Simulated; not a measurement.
# K2Sb2Al2O7, a composed functional: a self-consistent calculation at fixed positions

Program: an electronic-structure code (development build), plane waves with its own PAW datasets. The cell is strained, with displaced atoms. It was generated, and needn't be a real material.

## Input

Lengths are in Å, energies in eV and positions fractional. Keys for the starting density, mixing and convergence are left out.

```yaml
crystal:
  lattice:
    - [5.657777, 0.083259, -0.028099]
    - [-2.756784, 4.77037, 0.013005]
    - [-0.040134, -0.001722, 7.993161]
  atoms:
    - { symbol: K, position: [0.357622, 0.685879, 0.568921] }
    - { symbol: K, position: [0.668044, 0.32455, 0.387495] }
    - { symbol: Sb, position: [0.345216, 0.699056, 0.167555] }
    - { symbol: Sb, position: [0.665269, 0.30547, 0.84489] }
    - { symbol: Al, position: [0.00443, 0.020089, 0.207871] }
    - { symbol: Al, position: [0.987044, 0.992425, 0.764791] }
    - { symbol: O, position: [0.161243, 0.817276, 0.290739] }
    - { symbol: O, position: [0.154641, 0.359672, 0.285502] }
    - { symbol: O, position: [0.675854, 0.845294, 0.28368] }
    - { symbol: O, position: [0.787559, 0.13198, 0.711205] }
    - { symbol: O, position: [0.336156, 0.145466, 0.720012] }
    - { symbol: O, position: [0.824596, 0.676367, 0.754189] }
    - { symbol: O, position: [0.992682, 0.986448, 0.005219] }
kpoints:
  mp_grid: { grid: [4, 4, 3], shift: [0.5, 0.0, 0.5] }
magnetization:
  spin_polarized: false
scf:
  occupations: { method: fermi_dirac }
  lower_state_search: "off"
hamiltonian:
  pseudopotentials: { kind: paw }
  xc:
    exchange: { pbe: { weight: 1.0, kappa: 0.624, mu: 0.1313 } }
    correlation: { pbe: { weight: 1.0, beta: 0.071 } }
basis:
  ecutwfc: 420
```

## Result

- Free energy: -20800.3706 eV per cell, -1600.0285 eV per atom (its zero depends on the PAW datasets)
- Energy extrapolated to zero smearing: -20800.3706 eV per cell
- Valence electrons: 96
- k-points at the start of the run: 24
- Spin: not polarised

Electrons near each atom are the smooth valence density's integral over a sphere (radii in Å: K 1.40, Sb 1.40, Al 1.40, O 0.95). The spheres may overlap, only waves up to 11 Å⁻¹ are summed, and the values aren't ionic charges.

| Atom | Electrons |
|---|---|
| K 1 | 7.86 |
| K 2 | 7.85 |
| Sb 3 | 14.16 |
| Sb 4 | 13.97 |
| Al 5 | 4.82 |
| Al 6 | 5.23 |
| O 7 | 5.87 |
| O 8 | 5.83 |
| O 9 | 5.84 |
| O 10 | 5.92 |
| O 11 | 5.80 |
| O 12 | 5.91 |
| O 13 | 5.78 |

Long-wave Fourier components of the smooth valence density, as the integral over the cell of the density times exp(-iG·r), in electrons:

| h k l | d, Å | Re | Im |
|---|---|---|---|
| 0 0 1 | 7.993 | 1.42 | -2.37 |
| 1 0 0 | 4.940 | -7.32 | 2.61 |
| 1 -1 0 | 4.814 | -9.73 | 1.14 |
| 0 1 0 | 4.810 | 1.49 | 2.58 |
| 1 0 -1 | 4.219 | 24.4 | 3.68 |
| 1 0 1 | 4.186 | -14.2 | 0.75 |
| 1 -1 -1 | 4.139 | -14.4 | -4.89 |
| 0 1 -1 | 4.122 | -14.5 | -3.69 |
| 0 1 1 | 4.121 | 23.5 | 2.58 |
| 1 -1 1 | 4.108 | 23.0 | -0.87 |
| 0 0 2 | 3.996 | -29.2 | 4.31 |
| 1 0 -2 | 3.120 | 20.9 | -3.77 |
| 1 0 2 | 3.094 | -17.0 | -0.58 |
| 1 -1 -2 | 3.088 | -15.8 | 2.08 |

This state isn't known to be the ground state.
